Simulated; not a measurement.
# S2O4GaHGeCa, LDA: a self-consistent calculation at fixed positions

Program: an electronic-structure code (development build), plane waves with its own PAW datasets. The cell is a stack of two films. It was generated, and needn't be a real material.

## Input

Lengths are in Å, energies in eV and positions fractional. Keys for the starting density, mixing and convergence are left out.

```yaml
crystal:
  lattice:
    - [5.272319, 0.181155, -0.088813]
    - [-0.140371, -4.006524, 0.067276]
    - [-0.139626, -0.136498, 8.432063]
  atoms:
    - { symbol: S, position: [0.361339, 0.727963, 0.510169] }
    - { symbol: S, position: [0.796985, 0.188378, 0.212836] }
    - { symbol: O, position: [0.178992, 0.00306, 0.476684] }
    - { symbol: O, position: [0.510628, 0.659161, 0.088802] }
    - { symbol: O, position: [0.972709, 0.488457, 0.195524] }
    - { symbol: O, position: [0.694164, 0.210905, 0.364234] }
    - { symbol: Ga, position: [0.491159, 0.989236, 0.6421] }
    - { symbol: H, position: [0.853842, 0.002448, 0.644824] }
    - { symbol: Ge, position: [0.339134, 0.974773, 0.891455] }
    - { symbol: Ca, position: [0.89, 0.502921, 0.765083] }
kpoints:
  mp_grid: { grid: [4, 5, 2], shift: [0.5, 0.0, 0.0] }
magnetization:
  spin_polarized: false
scf:
  occupations: { method: fermi_dirac }
  lower_state_search: "off"
hamiltonian:
  pseudopotentials: { kind: paw }
  xc: lda
basis:
  ecutwfc: 420
```

## Result

- Free energy: -13657.8705 eV per cell, -1365.7870 eV per atom (its zero depends on the PAW datasets)
- Energy extrapolated to zero smearing: -13657.8437 eV per cell
- Valence electrons: 74
- k-points at the start of the run: 20
- Spin: not polarised

Electrons near each atom are the smooth valence density's integral over a sphere (radii in Å: S 1.32, O 0.95, Ga 1.40, H 0.66, Ge 1.40, Ca 1.40). The spheres may overlap, only waves up to 11 Å⁻¹ are summed, and the values aren't ionic charges.

| Atom | Electrons |
|---|---|
| S 1 | 7.20 |
| S 2 | 7.73 |
| O 3 | 5.78 |
| O 4 | 5.29 |
| O 5 | 5.80 |
| O 6 | 5.92 |
| Ga 7 | 13.43 |
| H 8 | 0.62 |
| Ge 9 | 12.69 |
| Ca 10 | 8.39 |

Long-wave Fourier components of the smooth valence density, as its integral over the cell times exp(-iG·r), in electrons:

| h k l | d, Å | Re | Im |
|---|---|---|---|
| 0 0 1 | 8.425 | -3.96 | 8.82 |
| 1 0 0 | 5.261 | -12.4 | -3.08 |
| 1 0 -1 | 4.527 | -8.04 | 7.40 |
| 1 0 1 | 4.400 | 10.4 | -9.82 |
| 0 0 2 | 4.213 | -4.07 | -2.36 |
| 0 1 0 | 3.998 | 14.6 | 1.99 |
| 0 1 1 | 3.656 | -14.4 | 15.6 |
| 0 1 -1 | 3.569 | -1.63 | -8.27 |
| 1 0 -2 | 3.340 | -16.1 | -19.9 |
| 1 -1 0 | 3.294 | -28.5 | -8.02 |
| 1 0 2 | 3.239 | -3.37 | -10.3 |
| 1 -1 -1 | 3.116 | -6.63 | 6.55 |
| 1 1 0 | 3.083 | -8.90 | -20.7 |
| 1 -1 1 | 3.021 | 12.6 | -8.56 |

This state isn't known to be the ground state.
